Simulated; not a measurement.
# In5Eu, PBE: a self-consistent calculation at fixed positions

Program: an electronic-structure code (development build), plane waves with its own PAW datasets. The cell is a known structure type with other elements put in, at an estimated volume. It was generated, and needn't be a real material.

## Input

Lengths are in Å, energies in eV and positions fractional. Keys for the starting density, mixing and convergence are left out.

```yaml
crystal:
  lattice:
    - [3.01174, 5.216481, 0.0]
    - [-3.01174, 5.216481, 0.0]
    - [0.0, 0.0, 4.812663]
  atoms:
    - { symbol: In, position: [0.3333, 0.3334, 0.0] }
    - { symbol: In, position: [0.6666, 0.6667, 0.0] }
    - { symbol: Eu, position: [0.0, 0.0, 0.0] }
    - { symbol: In, position: [0.5, 0.5, 0.5] }
    - { symbol: In, position: [0.5, 0.0, 0.5] }
    - { symbol: In, position: [0.0, 0.5, 0.5] }
kpoints:
  mp_grid: { grid: [4, 4, 4], shift: [0.0, 0.0, 0.5] }
magnetization:
  spin_polarized: false
scf:
  occupations: { method: fermi_dirac, width: 0.0745 }
  lower_state_search: "off"
hamiltonian:
  pseudopotentials: { kind: paw }
  xc: pbe
basis:
  ecutwfc: 420
```

## Result

- Free energy: -36748.8304 eV per cell, -6124.8051 eV per atom (its zero depends on the PAW datasets)
- Energy extrapolated to zero smearing: -36748.5300 eV per cell
- Valence electrons: 82
- k-points at the start of the run: 14
- Spin: not polarised

Electrons near each atom are the smooth valence density's integral over a sphere (radii in Å: In 1.40, Eu 1.40). The spheres may overlap, only waves up to 11 Å⁻¹ are summed, and the values aren't ionic charges.

| Atom | Electrons |
|---|---|
| In 1 | 11.57 |
| In 2 | 11.57 |
| Eu 3 | 14.69 |
| In 4 | 11.56 |
| In 5 | 11.56 |
| In 6 | 11.56 |

Long-wave Fourier components of the smooth valence density, as its integral over the cell times exp(-iG·r), in electrons:

| h k l | d, Å | Re | Im |
|---|---|---|---|
| 0 1 0 | 5.216 | -7.63 | 0.00 |
| 1 0 0 | 5.216 | -7.63 | 0.00 |
| 1 1 0 | 5.216 | -7.62 | 0.00 |
| 0 0 1 | 4.813 | 2.85 | 0.00 |
| 0 1 1 | 3.537 | 10.9 | 0.00 |
| 0 1 -1 | 3.537 | 10.9 | 0.00 |
| 1 0 1 | 3.537 | 10.9 | 0.00 |
| 1 0 -1 | 3.537 | 10.9 | 0.00 |
| 1 1 1 | 3.537 | 11.0 | 0.00 |
| 1 1 -1 | 3.537 | 11.0 | 0.00 |
| 1 -1 0 | 3.012 | 17.1 | 0.01 |
| 1 2 0 | 3.012 | 17.1 | 0.00 |
| 2 1 0 | 3.012 | 17.1 | 0.00 |
| 0 2 0 | 2.608 | 21.5 | 0.00 |

This state isn't known to be the ground state.
